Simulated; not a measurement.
# Mo2O8Cl2Fe2, a composed functional: a self-consistent calculation at fixed positions

Program: an electronic-structure code (development build), plane waves with its own PAW datasets. The cell matches entry 1530888 of the Crystallography Open Database, at 1.046 times its volume per atom.

## Input

Lengths are in Å, energies in eV and positions fractional. Keys for the starting density, mixing and convergence are left out.

```yaml
crystal:
  lattice:
    - [6.78599699, 0.0, 0.0]
    - [0.0, 6.78599699, 0.0]
    - [0.0, 0.0, 5.16565736]
  atoms:
    - { symbol: Mo, position: [0.75, 0.25, 0.0] }
    - { symbol: Mo, position: [0.25, 0.75, 0.0] }
    - { symbol: O, position: [0.25, 0.9608, 0.2067] }
    - { symbol: O, position: [0.5392, 0.25, 0.2067] }
    - { symbol: O, position: [0.25, 0.5392, 0.2067] }
    - { symbol: O, position: [0.9608, 0.25, 0.2067] }
    - { symbol: O, position: [0.75, 0.0392, 0.7933] }
    - { symbol: O, position: [0.0392, 0.75, 0.7933] }
    - { symbol: O, position: [0.75, 0.4608, 0.7933] }
    - { symbol: O, position: [0.4608, 0.75, 0.7933] }
    - { symbol: Cl, position: [0.25, 0.25, 0.7091] }
    - { symbol: Cl, position: [0.75, 0.75, 0.2909] }
    - { symbol: Fe, position: [0.25, 0.25, 0.2704] }
    - { symbol: Fe, position: [0.75, 0.75, 0.7296] }
kpoints:
  mp_grid: { grid: [3, 3, 4], shift: [0.0, 0.0, 0.5] }
magnetization:
  spin_polarized: false
scf:
  occupations: { method: fermi_dirac }
  lower_state_search: "off"
hamiltonian:
  pseudopotentials: { kind: paw }
  xc: { exchange: rpw86, correlation: lda }
basis:
  ecutwfc: 420
```

## Result

- Free energy: -26032.3207 eV per cell, -1859.4515 eV per atom (its zero depends on the PAW datasets)
- Energy extrapolated to zero smearing: -26032.0793 eV per cell
- Valence electrons: 122
- k-points at the start of the run: 6
- Spin: not polarised

Electrons near each atom are the smooth valence density's integral over a sphere (radii in Å: Mo 1.40, O 0.95, Cl 1.28, Fe 1.40). The spheres may overlap, only waves up to 11 Å⁻¹ are summed, and the values aren't ionic charges.

| Atom | Electrons |
|---|---|
| Mo 1 | 14.09 |
| Mo 2 | 14.09 |
| O 3 | 5.72 |
| O 4 | 5.72 |
| O 5 | 5.72 |
| O 6 | 5.72 |
| O 7 | 5.72 |
| O 8 | 5.72 |
| O 9 | 5.72 |
| O 10 | 5.72 |
| Cl 11 | 6.19 |
| Cl 12 | 6.19 |
| Fe 13 | 15.72 |
| Fe 14 | 15.72 |

Long-wave Fourier components of the smooth valence density, as its integral over the cell times exp(-iG·r), in electrons:

| h k l | d, Å | Re | Im |
|---|---|---|---|
| 0 0 1 | 5.166 | 26.7 | 0.00 |
| 1 1 0 | 4.798 | -6.33 | 0.00 |
| 1 -1 0 | 4.798 | 6.33 | 0.00 |
| 0 1 1 | 4.110 | -31.2 | 0.00 |
| 0 1 -1 | 4.110 | 31.2 | 0.00 |
| 1 0 1 | 4.110 | -31.2 | 0.00 |
| 1 0 -1 | 4.110 | 31.2 | 0.00 |
| 1 1 1 | 3.516 | 25.0 | 0.00 |
| 1 1 -1 | 3.516 | 25.0 | 0.00 |
| 1 -1 1 | 3.516 | -25.0 | 0.00 |
| 1 -1 -1 | 3.516 | -25.0 | 0.00 |
| 0 2 0 | 3.393 | -50.8 | 0.00 |
| 2 0 0 | 3.393 | -50.8 | 0.00 |
| 0 2 1 | 2.836 | -10.1 | 0.00 |

This state isn't known to be the ground state.
